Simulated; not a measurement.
# GaSi, a composed functional: a self-consistent calculation at fixed positions

Program: an electronic-structure code (development build), plane waves with its own PAW datasets. The cell is a known structure type with other elements put in, at an estimated volume. It was generated, and needn't be a real material.

## Input

Lengths are in Å, energies in eV and positions fractional. Keys for the starting density, mixing and convergence are left out.

```yaml
crystal:
  lattice:
    - [0.0, 2.535088, 2.535088]
    - [2.535088, 0.0, 2.535088]
    - [2.535088, 2.535088, 0.0]
  atoms:
    - { symbol: Ga, position: [0.25, 0.25, 0.25] }
    - { symbol: Si, position: [0.0, 0.0, 0.0] }
kpoints:
  mp_grid: { grid: [6, 6, 6], shift: [0.0, 0.0, 0.0] }
magnetization:
  spin_polarized: false
scf:
  occupations: { method: fermi_dirac }
  lower_state_search: "off"
hamiltonian:
  pseudopotentials: { kind: paw }
  xc: { exchange: { rpw86: 0.64, pbe: 0.36 }, correlation: vwn5 }
basis:
  ecutwfc: 420
```

## Result

- Free energy: -4493.1257 eV per cell, -2246.5628 eV per atom (its zero depends on the PAW datasets)
- Energy extrapolated to zero smearing: -4493.1102 eV per cell
- Valence electrons: 17
- k-points at the start of the run: 16
- Spin: not polarised

Electrons near each atom are the smooth valence density's integral over a sphere (radii in Å: Ga 1.40, Si 1.40). The spheres may overlap, only waves up to 11 Å⁻¹ are summed, and the values aren't ionic charges.

| Atom | Electrons |
|---|---|
| Ga 1 | 12.91 |
| Si 2 | 4.00 |

Long-wave Fourier components of the smooth valence density, as its integral over the cell times exp(-iG·r), in electrons:

| h k l | d, Å | Re | Im |
|---|---|---|---|
| 0 0 1 | 2.927 | 1.09 | -9.04 |
| 0 1 0 | 2.927 | 1.09 | -9.04 |
| 1 0 0 | 2.927 | 1.09 | -9.04 |
| 1 1 1 | 2.927 | 1.09 | 9.04 |
| 0 1 1 | 2.535 | -7.61 | 0.00 |
| 1 0 1 | 2.535 | -7.61 | 0.00 |
| 1 1 0 | 2.535 | -7.61 | 0.00 |
| 0 1 -1 | 1.793 | 6.19 | 0.00 |
| 1 0 -1 | 1.793 | 6.19 | 0.00 |
| 1 1 2 | 1.793 | 6.19 | 0.00 |
| 1 2 1 | 1.793 | 6.19 | 0.00 |
| 1 -1 0 | 1.793 | 6.19 | 0.00 |
| 2 1 1 | 1.793 | 6.19 | 0.00 |
| 0 1 2 | 1.529 | -0.22 | 5.35 |

This state isn't known to be the ground state.
